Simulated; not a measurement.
# Te4Au2Cl2, a composed functional: a self-consistent calculation at fixed positions

Program: an electronic-structure code (development build), plane waves with its own PAW datasets. The cell is a known structure type with other elements put in, at an estimated volume, with no exact symmetry. It was generated, and needn't be a real material.

## Input

Lengths are in Å, energies in eV and positions fractional. Keys for the starting density, mixing and convergence are left out.

```yaml
crystal:
  lattice:
    - [3.93519619, 0.00408009, 0.0335899]
    - [1.96157561, -5.86746539, 0.03002893]
    - [-0.07330499, 0.01956662, -8.76101649]
  atoms:
    - { symbol: Te, position: [0.688323, 0.759675, 0.943596] }
    - { symbol: Te, position: [0.410902, 0.209287, 0.445231] }
    - { symbol: Te, position: [0.391003, 0.199155, 0.053543] }
    - { symbol: Te, position: [0.539654, 0.800875, 0.574712] }
    - { symbol: Au, position: [0.050363, 0.819386, 0.737668] }
    - { symbol: Au, position: [0.893607, 0.185953, 0.242128] }
    - { symbol: Cl, position: [0.829111, 0.347867, 0.800045] }
    - { symbol: Cl, position: [0.214876, 0.651588, 0.276298] }
kpoints:
  mp_grid: { grid: [5, 3, 2], shift: [0.5, 0.5, 0.0] }
magnetization:
  spin_polarized: false
scf:
  occupations: { method: fermi_dirac }
  lower_state_search: "off"
hamiltonian:
  pseudopotentials: { kind: paw }
  xc: { exchange: rpbe, correlation: pbe }
basis:
  ecutwfc: 420
```

## Result

- Free energy: -56448.2835 eV per cell, -7056.0354 eV per atom (its zero depends on the PAW datasets)
- Energy extrapolated to zero smearing: -56448.2710 eV per cell
- Valence electrons: 116
- k-points at the start of the run: 16
- Spin: not polarised

Electrons near each atom are the smooth valence density's integral over a sphere (radii in Å: Te 1.40, Au 1.40, Cl 1.28). The spheres may overlap, only waves up to 11 Å⁻¹ are summed, and the values aren't ionic charges.

| Atom | Electrons |
|---|---|
| Te 1 | 14.17 |
| Te 2 | 14.15 |
| Te 3 | 14.17 |
| Te 4 | 14.37 |
| Au 5 | 18.28 |
| Au 6 | 18.05 |
| Cl 7 | 6.22 |
| Cl 8 | 6.17 |

Long-wave Fourier components of the smooth valence density, as its integral over the cell times exp(-iG·r), in electrons:

| h k l | d, Å | Re | Im |
|---|---|---|---|
| 0 0 1 | 8.760 | 1.15 | 1.63 |
| 0 1 0 | 5.870 | 19.3 | 0.18 |
| 0 1 -1 | 4.886 | 34.9 | -2.88 |
| 0 1 1 | 4.866 | -40.2 | -2.33 |
| 0 0 2 | 4.380 | -3.69 | -0.85 |
| 1 0 0 | 3.733 | -5.70 | 3.88 |
| 1 1 0 | 3.728 | -7.17 | 3.41 |
| 0 1 -2 | 3.518 | -2.23 | 4.20 |
| 0 1 2 | 3.503 | 3.78 | -8.25 |
| 1 0 -1 | 3.453 | 9.88 | 5.41 |
| 1 1 -1 | 3.452 | -5.60 | 4.60 |
| 1 0 1 | 3.416 | 2.08 | 10.9 |
| 1 1 1 | 3.409 | -5.07 | -3.48 |
| 0 2 0 | 2.935 | -49.5 | -2.86 |

This state isn't known to be the ground state.
